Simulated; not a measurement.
# Lu2As2O8, a composed functional: a self-consistent calculation at fixed positions

Program: an electronic-structure code (development build), plane waves with its own PAW datasets. The cell is strained, with displaced atoms. It was generated, and needn't be a real material.

## Input

Lengths are in Å, energies in eV and positions fractional. Keys for the starting density, mixing and convergence are left out.

```yaml
crystal:
  lattice:
    - [-3.396135, 3.390575, 3.029143]
    - [3.400566, -3.365, 3.005548]
    - [3.388107, 3.356973, -3.000603]
  atoms:
    - { symbol: Lu, position: [0.871011, 0.124251, 0.750365] }
    - { symbol: Lu, position: [0.119382, 0.871738, 0.248986] }
    - { symbol: As, position: [0.631667, 0.382886, 0.249759] }
    - { symbol: As, position: [0.382746, 0.630708, 0.751656] }
    - { symbol: O, position: [0.635956, 0.194953, 0.441244] }
    - { symbol: O, position: [0.200884, 0.270408, 0.564388] }
    - { symbol: O, position: [0.263942, 0.189281, 0.059867] }
    - { symbol: O, position: [0.200118, 0.643224, 0.930199] }
    - { symbol: O, position: [0.360153, 0.78978, 0.553131] }
    - { symbol: O, position: [0.796124, 0.371426, 0.068468] }
    - { symbol: O, position: [0.737702, 0.795064, 0.920113] }
    - { symbol: O, position: [0.802762, 0.744069, 0.440987] }
kpoints:
  mp_grid: { grid: [4, 4, 4], shift: [0.5, 0.5, 0.0] }
magnetization:
  spin_polarized: false
scf:
  occupations: { method: fermi_dirac }
  lower_state_search: "off"
hamiltonian:
  pseudopotentials: { kind: paw }
  xc: { exchange: r2scan, correlation: pbe }
basis:
  ecutwfc: 500
```

## Result

- Free energy: -43769.9847 eV per cell, -3647.4987 eV per atom (its zero depends on the PAW datasets)
- Energy extrapolated to zero smearing: -43769.9847 eV per cell
- Valence electrons: 128
- k-points at the start of the run: 32
- Spin: not polarised

Electrons near each atom are the smooth valence density's integral over a sphere (radii in Å: Lu 1.40, As 1.40, O 0.95). The spheres may overlap, only waves up to 11 Å⁻¹ are summed, and the values aren't ionic charges.

| Atom | Electrons |
|---|---|
| Lu 1 | 23.18 |
| Lu 2 | 23.16 |
| As 3 | 17.47 |
| As 4 | 17.76 |
| O 5 | 5.90 |
| O 6 | 5.95 |
| O 7 | 5.93 |
| O 8 | 5.94 |
| O 9 | 5.98 |
| O 10 | 6.04 |
| O 11 | 6.00 |
| O 12 | 5.95 |

Long-wave Fourier components of the smooth valence density, as its integral over the cell times exp(-iG·r), in electrons:

| h k l | d, Å | Re | Im |
|---|---|---|---|
| 1 -1 0 | 4.791 | 0.14 | -0.42 |
| 0 0 1 | 4.780 | -0.31 | 0.67 |
| 1 0 0 | 4.517 | 11.1 | 1.50 |
| 0 1 0 | 4.513 | 10.6 | 1.76 |
| 1 0 -1 | 4.507 | 11.2 | 1.14 |
| 0 1 -1 | 4.479 | -10.7 | -0.75 |
| 1 -1 -1 | 3.394 | 63.7 | -1.75 |
| 1 -1 1 | 3.374 | -63.3 | -1.43 |
| 1 1 -1 | 3.017 | 0.58 | -0.80 |
| 2 -1 -1 | 2.714 | 0.33 | 1.94 |
| 0 1 1 | 2.713 | 0.37 | 0.60 |
| 2 -1 0 | 2.711 | 0.06 | -1.45 |
| 1 -2 0 | 2.709 | -0.10 | 0.22 |
| 1 0 1 | 2.708 | -0.43 | -1.31 |

This state isn't known to be the ground state.
